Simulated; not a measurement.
# IrHo, PBE: a self-consistent calculation at fixed positions

Program: an electronic-structure code (development build), plane waves with its own PAW datasets. The cell matches entry 2310186 of the Crystallography Open Database, at 0.967 times its volume per atom.

## Input

Lengths are in Å, energies in eV and positions fractional. Keys for the starting density, mixing and convergence are left out.

```yaml
crystal:
  lattice:
    - [3.34523581, 0.0, 0.0]
    - [0.0, 3.34523581, 0.0]
    - [0.0, 0.0, 3.34523581]
  atoms:
    - { symbol: Ir, position: [0.5, 0.5, 0.5] }
    - { symbol: Ho, position: [0.0, 0.0, 0.0] }
kpoints:
  mp_grid: { grid: [5, 5, 5], shift: [0.5, 0.5, 0.5] }
magnetization:
  spin_polarized: true
scf:
  occupations: { method: fermi_dirac }
hamiltonian:
  pseudopotentials: { kind: paw }
  xc: pbe
basis:
  ecutwfc: 420
```

## Result

- Free energy: -23255.6764 eV per cell, -11627.8382 eV per atom (its zero depends on the PAW datasets)
- Energy extrapolated to zero smearing: -23255.6132 eV per cell
- Valence electrons: 38
- k-points at the start of the run: 63 (the crystal's symmetry wasn't imposed)
- Spin: collinear
- Total spin moment of the cell: about 3.7 μB

Electrons near each atom are the smooth valence density's integral over a sphere (radii in Å: Ir 1.40, Ho 1.40). The spheres may overlap, only waves up to 11 Å⁻¹ are summed, and the values aren't ionic charges. The spin moments are the program's own, from other spheres that don't overlap.

| Atom | Electrons | Spin moment, μB |
|---|---|---|
| Ir 1 | 15.99 | -0.04 |
| Ho 2 | 19.14 | 3.76 |

Long-wave Fourier components of the smooth valence density, as its integral over the cell times exp(-iG·r), in electrons:

| h k l | d, Å | Re | Im |
|---|---|---|---|
| 0 0 1 | 3.345 | 3.47 | 0.00 |
| 0 1 0 | 3.345 | 3.47 | 0.00 |
| 1 0 0 | 3.345 | 3.47 | 0.00 |
| 0 1 1 | 2.365 | 18.6 | 0.00 |
| 0 1 -1 | 2.365 | 18.6 | 0.00 |
| 1 0 1 | 2.365 | 18.6 | 0.00 |
| 1 0 -1 | 2.365 | 18.6 | 0.00 |
| 1 1 0 | 2.365 | 18.6 | 0.00 |
| 1 -1 0 | 2.365 | 18.6 | 0.00 |
| 1 1 1 | 1.931 | 3.65 | 0.00 |
| 1 1 -1 | 1.931 | 3.64 | 0.00 |
| 1 -1 1 | 1.931 | 3.64 | 0.00 |
| 1 -1 -1 | 1.931 | 3.64 | 0.00 |
| 0 0 2 | 1.673 | 11.0 | 0.00 |

This state isn't known to be the ground state. An open f shell has many self-consistent states, and a run often ends in a higher one.
